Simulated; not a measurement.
# Ca4Au4Pb2, a composed functional: a self-consistent calculation at fixed positions

Program: an electronic-structure code (development build), plane waves with its own PAW datasets. The cell is strained, with displaced atoms. It was generated, and needn't be a real material.

## Input

Lengths are in Å, energies in eV and positions fractional. Keys for the starting density, mixing and convergence are left out.

```yaml
crystal:
  lattice:
    - [8.187265, -0.026557, 0.035088]
    - [-0.026557, 8.275379, 0.048837]
    - [0.016699, 0.023242, 3.917356]
  atoms:
    - { symbol: Ca, position: [0.182119, 0.670817, 0.435752] }
    - { symbol: Ca, position: [0.322094, 0.16368, 0.494932] }
    - { symbol: Ca, position: [0.830393, 0.356821, 0.500681] }
    - { symbol: Ca, position: [0.686538, 0.793264, 0.472938] }
    - { symbol: Au, position: [0.639543, 0.131214, 0.956729] }
    - { symbol: Au, position: [0.865694, 0.654823, 0.018819] }
    - { symbol: Au, position: [0.354913, 0.846721, 0.961973] }
    - { symbol: Au, position: [0.14058, 0.360457, 0.022899] }
    - { symbol: Pb, position: [0.003467, 0.986704, 0.0178] }
    - { symbol: Pb, position: [0.499836, 0.489991, 0.060588] }
kpoints:
  mp_grid: { grid: [2, 1, 3], shift: [0, 0, 0] }
magnetization:
  spin_polarized: false
scf:
  occupations: { method: cold, width: 0.0228 }
hamiltonian:
  pseudopotentials: { kind: paw }
  xc: { exchange: pbesol, correlation: pbesol, exx: { coeff: 0.259 } }
basis:
  ecutwfc: 420
```

## Result

The hybrid ran on the mesh above. Its free energy and density were then corrected to a 3×2×5 mesh, by adding the change that a PBEsol run showed between the two meshes.

- Free energy: -83002.6447 eV per cell, -8300.2645 eV per atom (its zero depends on the PAW datasets)
- Valence electrons: 144
- k-points at the start of the run: 4
- Spin: not polarised

Electrons near each atom are the smooth valence density's integral over a sphere (radii in Å: Ca 1.40, Au 1.40, Pb 1.40). The spheres may overlap, only waves up to 11 Å⁻¹ are summed, and the values aren't ionic charges.

| Atom | Electrons |
|---|---|
| Ca 1 | 8.45 |
| Ca 2 | 8.36 |
| Ca 3 | 8.36 |
| Ca 4 | 8.48 |
| Au 5 | 17.78 |
| Au 6 | 17.94 |
| Au 7 | 17.85 |
| Au 8 | 17.84 |
| Pb 9 | 11.98 |
| Pb 10 | 12.00 |

Long-wave Fourier components of the smooth valence density, as its integral over the cell times exp(-iG·r), in electrons:

| h k l | d, Å | Re | Im |
|---|---|---|---|
| 0 1 0 | 8.275 | -2.00 | 4.66 |
| 1 0 0 | 8.187 | 1.46 | -1.25 |
| 1 -1 0 | 5.839 | -8.22 | -2.54 |
| 1 1 0 | 5.801 | -10.9 | 1.55 |
| 0 2 0 | 4.137 | -9.45 | 1.14 |
| 2 0 0 | 4.093 | -8.69 | 0.64 |
| 0 0 1 | 3.917 | 47.6 | -5.10 |
| 1 -2 0 | 3.702 | -22.1 | -2.89 |
| 1 2 0 | 3.683 | 22.0 | 3.84 |
| 2 -1 0 | 3.679 | 24.8 | 1.39 |
| 2 1 0 | 3.660 | -25.0 | -2.86 |
| 0 1 1 | 3.557 | 5.38 | 10.9 |
| 1 0 1 | 3.545 | -0.77 | -5.95 |
| 0 1 -1 | 3.524 | -0.31 | -7.99 |

This state isn't known to be the ground state.
